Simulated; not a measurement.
# Ga4Lu2K, a composed functional: a self-consistent calculation at fixed positions

Program: an electronic-structure code (development build), plane waves with its own PAW datasets. The cell is a known structure type with other elements put in, then strained and with its atoms displaced. It was generated, and needn't be a real material.

## Input

Lengths are in Å, energies in eV and positions fractional. Keys for the starting density, mixing and convergence are left out.

```yaml
crystal:
  lattice:
    - [-0.015978, -0.001875, 5.77361]
    - [3.597033, -3.546563, 2.87816]
    - [3.648921, 3.582473, -2.897749]
  atoms:
    - { symbol: Ga, position: [0.281092, 0.030871, 0.612814] }
    - { symbol: Ga, position: [0.301354, 0.378231, 0.977011] }
    - { symbol: Ga, position: [0.728415, 0.935585, 0.431305] }
    - { symbol: Ga, position: [0.692164, 0.63773, 0.006236] }
    - { symbol: Lu, position: [0.7381, 0.539229, 0.506758] }
    - { symbol: Lu, position: [0.23064, 0.49781, 0.467494] }
    - { symbol: K, position: [0.993235, 0.992542, 0.013811] }
kpoints:
  mp_grid: { grid: [3, 2, 2], shift: [0, 0, 0] }
magnetization:
  spin_polarized: false
scf:
  occupations: { method: fermi_dirac }
hamiltonian:
  pseudopotentials: { kind: paw }
  xc:
    exchange: hjs_pbesol
    correlation: pbesol
    exx: { coeff: 0.169, omega: 0.202 }
basis:
  ecutwfc: 420
```

## Result

The hybrid ran on the mesh above. Its free energy and density were then corrected to a 4×4×4 mesh, by adding the change that a PBEsol run showed between the two meshes.

- Free energy: -45790.8771 eV per cell, -6541.5539 eV per atom (its zero depends on the PAW datasets)
- Valence electrons: 111
- k-points at the start of the run: 8
- Spin: not polarised

Electrons near each atom are the smooth valence density's integral over a sphere (radii in Å: Ga 1.40, Lu 1.40, K 1.40). The spheres may overlap, only waves up to 11 Å⁻¹ are summed, and the values aren't ionic charges.

| Atom | Electrons |
|---|---|
| Ga 1 | 12.08 |
| Ga 2 | 12.00 |
| Ga 3 | 12.22 |
| Ga 4 | 12.03 |
| Lu 5 | 23.14 |
| Lu 6 | 23.06 |
| K 7 | 7.97 |

Long-wave Fourier components of the smooth valence density, as its integral over the cell times exp(-iG·r), in electrons:

| h k l | d, Å | Re | Im |
|---|---|---|---|
| 0 0 1 | 5.106 | -31.8 | -0.25 |
| 0 1 0 | 5.056 | -29.1 | 8.34 |
| 1 0 -1 | 4.527 | -6.92 | 0.27 |
| 1 1 0 | 4.503 | -19.3 | 0.27 |
| 1 1 -1 | 4.487 | -2.36 | 1.23 |
| 1 0 0 | 4.485 | -3.16 | 0.38 |
| 0 1 1 | 3.623 | 17.2 | -1.19 |
| 0 1 -1 | 3.563 | 9.32 | -9.77 |
| 2 1 -1 | 2.887 | 6.64 | 3.23 |
| 1 0 -2 | 2.833 | 2.75 | 5.84 |
| 1 1 1 | 2.821 | 19.6 | -0.60 |
| 1 -1 -1 | 2.815 | 2.56 | -0.30 |
| 1 1 -2 | 2.809 | 12.8 | 5.07 |
| 1 2 0 | 2.804 | 18.7 | -4.23 |

This state isn't known to be the ground state.
